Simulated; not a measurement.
# SnNiYb, PBE: a self-consistent calculation at fixed positions

Program: an electronic-structure code (development build), plane waves with its own PAW datasets. The cell is a known structure type with other elements put in, then strained and with its atoms displaced. It was generated, and needn't be a real material.

## Input

Lengths are in Å, energies in eV and positions fractional. Keys for the starting density, mixing and convergence are left out.

```yaml
crystal:
  lattice:
    - [-0.003992, 3.075131, 3.05076]
    - [3.102674, -0.027543, 3.07431]
    - [3.061255, 3.057262, 0.013876]
  atoms:
    - { symbol: Sn, position: [0.965015, 0.00789, 0.001661] }
    - { symbol: Ni, position: [0.73117, 0.763764, 0.729582] }
    - { symbol: Yb, position: [0.507329, 0.47632, 0.553569] }
kpoints:
  mp_grid: { grid: [5, 5, 5], shift: [0.0, 0.5, 0.5] }
magnetization:
  spin_polarized: false
scf:
  occupations: { method: fermi_dirac }
  lower_state_search: "off"
hamiltonian:
  pseudopotentials: { kind: paw }
  xc: pbe
basis:
  ecutwfc: 420
```

## Result

- Free energy: -25659.5513 eV per cell, -8553.1838 eV per atom (its zero depends on the PAW datasets)
- Energy extrapolated to zero smearing: -25659.4608 eV per cell
- Valence electrons: 56
- k-points at the start of the run: 63
- Spin: not polarised

Electrons near each atom are the smooth valence density's integral over a sphere (radii in Å: Sn 1.40, Ni 1.38, Yb 1.40). The spheres may overlap, only waves up to 11 Å⁻¹ are summed, and the values aren't ionic charges.

| Atom | Electrons |
|---|---|
| Sn 1 | 12.52 |
| Ni 2 | 17.93 |
| Yb 3 | 22.33 |

Long-wave Fourier components of the smooth valence density, as its integral over the cell times exp(-iG·r), in electrons:

| h k l | d, Å | Re | Im |
|---|---|---|---|
| 0 1 0 | 3.584 | -7.19 | 11.5 |
| 1 0 0 | 3.547 | -10.6 | 17.4 |
| 1 1 1 | 3.542 | -5.90 | -8.83 |
| 0 0 1 | 3.520 | -9.54 | 20.4 |
| 0 1 1 | 3.083 | 10.9 | -4.19 |
| 1 0 1 | 3.080 | 10.2 | -7.85 |
| 1 1 0 | 3.055 | 10.9 | 2.67 |
| 1 -1 0 | 2.195 | 29.4 | 1.33 |
| 1 2 1 | 2.184 | 29.8 | 0.37 |
| 0 1 -1 | 2.172 | 28.1 | 3.41 |
| 2 1 1 | 2.166 | 28.4 | 1.65 |
| 1 1 2 | 2.163 | 27.1 | -2.92 |
| 1 0 -1 | 2.157 | 29.0 | 4.88 |
| 0 2 1 | 1.872 | -6.72 | -9.90 |

This state isn't known to be the ground state.
